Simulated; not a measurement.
# Ca2IP, PBE: a self-consistent calculation at fixed positions

Program: an electronic-structure code (development build), plane waves with its own PAW datasets. The cell is strained, with displaced atoms. It was generated, and needn't be a real material.

## Input

Lengths are in Å, energies in eV and positions fractional. Keys for the starting density, mixing and convergence are left out.

```yaml
crystal:
  lattice:
    - [4.174391, -0.023887, 0.034686]
    - [-2.107882, 3.786718, -0.022519]
    - [-2.034564, 1.259945, 7.252691]
  atoms:
    - { symbol: Ca, position: [0.267307, 0.731505, 0.687609] }
    - { symbol: Ca, position: [0.779113, 0.201599, 0.315834] }
    - { symbol: I, position: [0.990463, 0.022855, 0.017685] }
    - { symbol: P, position: [0.484237, 0.499751, 0.493158] }
kpoints:
  mp_grid: { grid: [5, 5, 3], shift: [0.5, 0.0, 0.5] }
magnetization:
  spin_polarized: false
scf:
  occupations: { method: fermi_dirac }
  lower_state_search: "off"
hamiltonian:
  pseudopotentials: { kind: paw }
  xc: pbe
basis:
  ecutwfc: 420
```

## Result

- Free energy: -11907.6214 eV per cell, -2976.9054 eV per atom (its zero depends on the PAW datasets)
- Energy extrapolated to zero smearing: -11907.6214 eV per cell
- Valence electrons: 42
- k-points at the start of the run: 38
- Spin: not polarised

Electrons near each atom are the smooth valence density's integral over a sphere (radii in Å: Ca 1.40, I 1.40, P 1.39). The spheres may overlap, only waves up to 11 Å⁻¹ are summed, and the values aren't ionic charges.

| Atom | Electrons |
|---|---|
| Ca 1 | 8.50 |
| Ca 2 | 8.53 |
| I 3 | 15.16 |
| P 4 | 4.62 |

Long-wave Fourier components of the smooth valence density, as the integral over the cell of the density times exp(-iG·r), in electrons:

| h k l | d, Å | Re | Im |
|---|---|---|---|
| 0 0 1 | 7.271 | 3.94 | -1.84 |
| 0 1 0 | 3.721 | 10.2 | -1.46 |
| 0 0 2 | 3.635 | 5.24 | -2.18 |
| 1 -1 -1 | 3.610 | 11.7 | 2.26 |
| 1 0 0 | 3.594 | 9.45 | 0.36 |
| 0 1 1 | 3.564 | 1.95 | -5.25 |
| 1 -1 0 | 3.495 | 2.03 | 6.96 |
| 1 0 -1 | 3.436 | 2.07 | 3.65 |
| 0 1 -1 | 3.107 | 22.4 | 1.79 |
| 1 0 1 | 3.043 | 22.3 | -1.83 |
| 1 -1 -2 | 3.023 | 19.5 | 1.40 |
| 0 1 2 | 2.851 | 14.4 | -2.27 |
| 1 -1 1 | 2.830 | 13.1 | -1.28 |
| 1 0 -2 | 2.775 | 14.9 | 1.69 |

This state isn't known to be the ground state.
